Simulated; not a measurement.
# IrSb2, a composed functional: a self-consistent calculation at fixed positions

Program: an electronic-structure code (development build), plane waves with its own PAW datasets. The cell is a known structure type with other elements put in, then strained and with its atoms displaced. It was generated, and needn't be a real material.

## Input

Lengths are in Å, energies in eV and positions fractional. Keys for the starting density, mixing and convergence are left out.

```yaml
crystal:
  lattice:
    - [3.42233, 2.117548, -0.037013]
    - [3.424983, -2.121876, 0.016851]
    - [0.010844, 0.061957, -4.797669]
  atoms:
    - { symbol: Ir, position: [0.02715, 0.985028, 0.004245] }
    - { symbol: Sb, position: [0.68595, 0.682752, 0.701243] }
    - { symbol: Sb, position: [0.301357, 0.316877, 0.278413] }
kpoints:
  mp_grid: { grid: [5, 5, 4], shift: [0.5, 0.0, 0.0] }
magnetization:
  spin_polarized: false
scf:
  occupations: { method: fermi_dirac }
  lower_state_search: "off"
hamiltonian:
  pseudopotentials: { kind: paw }
  xc: { exchange: { b88: 0.32, rpbe: 0.68 }, correlation: lda }
basis:
  ecutwfc: 420
```

## Result

- Free energy: -25156.3916 eV per cell, -8385.4639 eV per atom (its zero depends on the PAW datasets)
- Energy extrapolated to zero smearing: -25156.3544 eV per cell
- Valence electrons: 47
- k-points at the start of the run: 51
- Spin: not polarised

Electrons near each atom are the smooth valence density's integral over a sphere (radii in Å: Ir 1.40, Sb 1.40). The spheres may overlap, only waves up to 11 Å⁻¹ are summed, and the values aren't ionic charges.

| Atom | Electrons |
|---|---|
| Ir 1 | 16.12 |
| Sb 2 | 13.13 |
| Sb 3 | 13.22 |

Long-wave Fourier components of the smooth valence density, as the integral over the cell of the density times exp(-iG·r), in electrons:

| h k l | d, Å | Re | Im |
|---|---|---|---|
| 0 0 1 | 4.796 | 8.03 | -0.73 |
| 0 1 0 | 3.606 | 3.38 | 1.09 |
| 1 0 0 | 3.602 | 4.37 | -2.30 |
| 1 1 0 | 3.424 | -2.60 | -1.45 |
| 1 0 1 | 2.915 | -4.60 | -3.42 |
| 0 1 -1 | 2.909 | 26.6 | 0.10 |
| 0 1 1 | 2.856 | -3.84 | -0.23 |
| 1 0 -1 | 2.847 | 26.2 | -1.79 |
| 1 1 1 | 2.793 | 23.4 | 0.51 |
| 1 1 -1 | 2.780 | 0.69 | -0.28 |
| 0 0 2 | 2.398 | -5.00 | -2.04 |
| 1 -1 0 | 2.119 | 18.6 | -1.18 |
| 1 0 2 | 2.019 | 14.4 | 0.18 |
| 0 1 -2 | 2.015 | 4.89 | 0.94 |

This state isn't known to be the ground state.
